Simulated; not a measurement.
# TiNaS2, a composed functional: a self-consistent calculation at fixed positions

Program: an electronic-structure code (development build), plane waves with its own PAW datasets. The cell matches entry 1538532 of the Crystallography Open Database, at 1.031 times its volume per atom.

## Input

Lengths are in Å, energies in eV and positions fractional. Keys for the starting density, mixing and convergence are left out.

```yaml
crystal:
  lattice:
    - [1.752439, 3.035312, 0.0]
    - [-1.752439, 3.035312, 0.0]
    - [-1.752439, 1.011767, 6.93095]
  atoms:
    - { symbol: Ti, position: [0.0, 0.0, 0.0], spin: 1.0 }
    - { symbol: Na, position: [0.5, 0.0, 0.5] }
    - { symbol: S, position: [0.274, 0.452, 0.822] }
    - { symbol: S, position: [0.726, 0.548, 0.178] }
kpoints:
  mp_grid: { grid: [6, 6, 3], shift: [0, 0, 0] }
magnetization:
  spin_polarized: true
scf:
  occupations: { method: fermi_dirac, width: 0.013 }
hamiltonian:
  pseudopotentials: { kind: paw }
  xc:
    exchange: pbe
    correlation: pbe
    exx: { coeff: 0.44, omega: 0.294 }
basis:
  ecutwfc: 420
```

## Result

- Free energy: -5797.3608 eV per cell, -1449.3402 eV per atom (its zero depends on the PAW datasets)
- Energy extrapolated to zero smearing: -5797.3608 eV per cell
- Valence electrons: 33
- k-points at the start of the run: 34
- Spin: collinear
- Total spin moment of the cell: about 1.0 μB

Electrons near each atom are the smooth valence density's integral over a sphere (radii in Å: Ti 1.40, Na 1.40, S 1.32). The spheres may overlap, only waves up to 11 Å⁻¹ are summed, and the values aren't ionic charges. The spin moments are the program's own, from other spheres that don't overlap.

| Atom | Electrons | Spin moment, μB |
|---|---|---|
| Ti 1 | 11.26 | 0.77 |
| Na 2 | 8.21 | 0.01 |
| S 3 | 5.63 | -0.01 |
| S 4 | 5.63 | -0.01 |

Long-wave Fourier components of the smooth valence density, as its integral over the cell times exp(-iG·r), in electrons:

| h k l | d, Å | Re | Im |
|---|---|---|---|
| 0 0 1 | 6.931 | 6.98 | 0.00 |
| 0 0 2 | 3.466 | 10.7 | 0.00 |
| 0 1 1 | 3.003 | -0.19 | 0.00 |
| 1 1 0 | 3.003 | -0.19 | 0.00 |
| 1 0 0 | 3.003 | -0.19 | 0.00 |
| 0 1 0 | 2.914 | 8.77 | 0.00 |
| 1 1 1 | 2.914 | 8.77 | 0.00 |
| 1 0 -1 | 2.914 | 8.77 | 0.00 |
| 0 1 2 | 2.621 | 16.1 | 0.00 |
| 1 1 -1 | 2.621 | 16.1 | 0.00 |
| 1 0 1 | 2.621 | 16.1 | 0.00 |
| 0 1 -1 | 2.452 | -2.42 | 0.00 |
| 1 0 -2 | 2.452 | -2.42 | 0.00 |
| 1 1 2 | 2.452 | -2.42 | 0.00 |

This state isn't known to be the ground state.
